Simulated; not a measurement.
# CeMn5, PBE: a self-consistent calculation at fixed positions

Program: an electronic-structure code (development build), plane waves with its own PAW datasets. The cell is a known structure type with other elements put in, then strained and with its atoms displaced. It was generated, and needn't be a real material.

## Input

Lengths are in Å, energies in eV and positions fractional. Keys for the starting density, mixing and convergence are left out.

```yaml
crystal:
  lattice:
    - [2.572533, 4.436969, 0.004671]
    - [-2.545434, 4.421323, 0.004899]
    - [-0.000188, 0.004547, 4.195743]
  atoms:
    - { symbol: Ce, position: [0.990384, 0.008667, 0.04516] }
    - { symbol: Mn, position: [0.343819, 0.299299, 0.012507] }
    - { symbol: Mn, position: [0.657786, 0.686248, 0.995384] }
    - { symbol: Mn, position: [0.539012, 0.478234, 0.479806] }
    - { symbol: Mn, position: [0.482999, 0.01637, 0.441913] }
    - { symbol: Mn, position: [0.002026, 0.500629, 0.464646] }
kpoints:
  mp_grid: { grid: [4, 4, 4], shift: [0.0, 0.5, 0.0] }
magnetization:
  spin_polarized: true
scf:
  occupations: { method: fermi_dirac, width: 0.0169 }
hamiltonian:
  pseudopotentials: { kind: paw }
  xc: pbe
basis:
  ecutwfc: 420
```

## Result

- Free energy: -26068.2801 eV per cell, -4344.7133 eV per atom (its zero depends on the PAW datasets)
- Energy extrapolated to zero smearing: -26068.2752 eV per cell
- Valence electrons: 87
- k-points at the start of the run: 32
- Spin: collinear
- Total spin moment of the cell: about 2.4 μB

Electrons near each atom are the smooth valence density's integral over a sphere (radii in Å: Ce 1.40, Mn 1.40). The spheres may overlap, only waves up to 11 Å⁻¹ are summed, and the values aren't ionic charges. The spin moments are the program's own, from other spheres that don't overlap.

| Atom | Electrons | Spin moment, μB |
|---|---|---|
| Ce 1 | 9.45 | -0.07 |
| Mn 2 | 14.81 | 1.83 |
| Mn 3 | 14.68 | 2.34 |
| Mn 4 | 14.62 | -2.50 |
| Mn 5 | 14.90 | -1.60 |
| Mn 6 | 14.68 | 2.19 |

Long-wave Fourier components of the smooth valence density, as its integral over the cell times exp(-iG·r), in electrons:

| h k l | d, Å | Re | Im |
|---|---|---|---|
| 1 0 0 | 4.443 | -18.4 | 2.07 |
| 1 1 0 | 4.429 | -19.9 | -1.75 |
| 0 1 0 | 4.420 | -13.6 | -3.78 |
| 0 0 1 | 4.196 | -4.22 | -11.3 |
| 1 0 1 | 3.052 | 1.55 | 0.71 |
| 1 1 1 | 3.049 | 2.61 | 4.34 |
| 1 0 -1 | 3.049 | 3.50 | -2.73 |
| 0 1 1 | 3.045 | 6.26 | 0.58 |
| 1 1 -1 | 3.043 | 0.99 | -3.31 |
| 0 1 -1 | 3.041 | 9.67 | 3.09 |
| 2 1 0 | 2.564 | 13.0 | 5.40 |
| 1 -1 0 | 2.559 | 11.6 | -5.88 |
| 1 2 0 | 2.551 | 11.8 | 1.91 |
| 2 0 0 | 2.222 | 19.3 | -2.03 |

A later search on this cell and these settings reached a state 2.4 meV per atom lower, so the state above isn't the ground state. An open f shell has many self-consistent states, and a run often ends in a higher one.
